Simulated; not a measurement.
# BiMo, PBE: a self-consistent calculation at fixed positions

Program: an electronic-structure code (development build), plane waves with its own PAW datasets. The cell is a known structure type with other elements put in, then strained and with its atoms displaced. It was generated, and needn't be a real material.

## Input

Lengths are in Å, energies in eV and positions fractional. Keys for the starting density, mixing and convergence are left out.

```yaml
crystal:
  lattice:
    - [0.031238, 2.985125, 3.052219]
    - [3.044464, 0.006377, 3.07708]
    - [3.007224, 2.972746, 0.043617]
  atoms:
    - { symbol: Bi, position: [0.893628, 0.102075, 0.04849] }
    - { symbol: Mo, position: [0.492102, 0.476764, 0.470466] }
kpoints:
  mp_grid: { grid: [5, 5, 5], shift: [0.0, 0.5, 0.0] }
magnetization:
  spin_polarized: false
scf:
  occupations: { method: gaussian, width: 0.0683 }
  lower_state_search: "off"
hamiltonian:
  pseudopotentials: { kind: paw }
  xc: pbe
basis:
  ecutwfc: 420
```

## Result

- Free energy: -17348.8144 eV per cell, -8674.4072 eV per atom (its zero depends on the PAW datasets)
- Energy extrapolated to zero smearing: -17348.8065 eV per cell
- Valence electrons: 29
- k-points at the start of the run: 63
- Spin: not polarised

Electrons near each atom are the smooth valence density's integral over a sphere (radii in Å: Bi 1.40, Mo 1.40). The spheres may overlap, only waves up to 11 Å⁻¹ are summed, and the values aren't ionic charges.

| Atom | Electrons |
|---|---|
| Bi 1 | 13.08 |
| Mo 2 | 12.53 |

Long-wave Fourier components of the smooth valence density, as its integral over the cell times exp(-iG·r), in electrons:

| h k l | d, Å | Re | Im |
|---|---|---|---|
| 1 1 1 | 3.505 | 0.59 | -5.90 |
| 0 1 0 | 3.496 | -1.45 | -6.86 |
| 1 0 0 | 3.458 | -1.68 | 5.25 |
| 0 0 1 | 3.439 | 0.03 | -4.37 |
| 1 1 0 | 3.042 | 15.7 | 1.75 |
| 0 1 1 | 3.010 | 11.8 | -3.77 |
| 1 0 1 | 2.976 | 14.7 | 4.55 |
| 1 2 1 | 2.164 | 7.39 | -1.42 |
| 2 1 1 | 2.134 | 9.10 | 3.96 |
| 0 1 -1 | 2.121 | 9.54 | -1.80 |
| 1 -1 0 | 2.118 | 6.09 | 4.16 |
| 1 0 -1 | 2.116 | 7.49 | 3.30 |
| 1 1 2 | 2.114 | 8.05 | -0.04 |
| 2 2 1 | 1.843 | 0.39 | -3.05 |

This state isn't known to be the ground state.
